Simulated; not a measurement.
# Ba2YbReO6, PBE: a self-consistent calculation at fixed positions

Program: an electronic-structure code (development build), plane waves with its own PAW datasets. The cell matches entry 1534227 of the Crystallography Open Database, at 1.022 times its volume per atom.

## Input

Lengths are in Å, energies in eV and positions fractional. Keys for the starting density, mixing and convergence are left out.

```yaml
crystal:
  lattice:
    - [0.0, 4.195564, 4.195564]
    - [4.195564, 0.0, 4.195564]
    - [4.195564, 4.195564, 0.0]
  atoms:
    - { symbol: Ba, position: [0.25, 0.25, 0.25] }
    - { symbol: Ba, position: [0.75, 0.75, 0.75] }
    - { symbol: Yb, position: [0.5, 0.5, 0.5] }
    - { symbol: Re, position: [0.0, 0.0, 0.0] }
    - { symbol: O, position: [0.75, 0.25, 0.25] }
    - { symbol: O, position: [0.25, 0.75, 0.25] }
    - { symbol: O, position: [0.25, 0.75, 0.75] }
    - { symbol: O, position: [0.75, 0.25, 0.75] }
    - { symbol: O, position: [0.25, 0.25, 0.75] }
    - { symbol: O, position: [0.75, 0.75, 0.25] }
kpoints:
  mp_grid: { grid: [4, 4, 4], shift: [0.0, 0.0, 0.0] }
magnetization:
  spin_polarized: false
scf:
  occupations: { method: fermi_dirac }
  lower_state_search: "off"
hamiltonian:
  pseudopotentials: { kind: paw }
  xc: pbe
basis:
  ecutwfc: 420
```

## Result

- Free energy: -39975.9240 eV per cell, -3997.5924 eV per atom (its zero depends on the PAW datasets)
- Energy extrapolated to zero smearing: -39975.8097 eV per cell
- Valence electrons: 95
- k-points at the start of the run: 8
- Spin: not polarised

Electrons near each atom are the smooth valence density's integral over a sphere (radii in Å: Ba 1.40, Yb 1.40, Re 1.40, O 0.95). The spheres may overlap, only waves up to 11 Å⁻¹ are summed, and the values aren't ionic charges.

| Atom | Electrons |
|---|---|
| Ba 1 | 7.36 |
| Ba 2 | 7.36 |
| Yb 3 | 22.76 |
| Re 4 | 13.56 |
| O 5 | 5.66 |
| O 6 | 5.66 |
| O 7 | 5.66 |
| O 8 | 5.66 |
| O 9 | 5.66 |
| O 10 | 5.66 |

Long-wave Fourier components of the smooth valence density, as its integral over the cell times exp(-iG·r), in electrons:

| h k l | d, Å | Re | Im |
|---|---|---|---|
| 0 0 1 | 4.845 | -8.80 | 0.00 |
| 0 1 0 | 4.845 | -8.80 | 0.00 |
| 1 0 0 | 4.845 | -8.80 | 0.00 |
| 1 1 1 | 4.845 | -8.80 | 0.00 |
| 0 1 1 | 4.196 | 29.3 | 0.00 |
| 1 0 1 | 4.196 | 29.3 | 0.00 |
| 1 1 0 | 4.196 | 29.3 | 0.00 |
| 0 1 -1 | 2.967 | 22.0 | 0.00 |
| 1 0 -1 | 2.967 | 22.0 | 0.00 |
| 1 1 2 | 2.967 | 22.0 | 0.00 |
| 1 2 1 | 2.967 | 22.0 | 0.00 |
| 1 -1 0 | 2.967 | 22.0 | 0.00 |
| 2 1 1 | 2.967 | 22.0 | 0.00 |
| 0 1 2 | 2.530 | -8.05 | 0.00 |

This state isn't known to be the ground state.
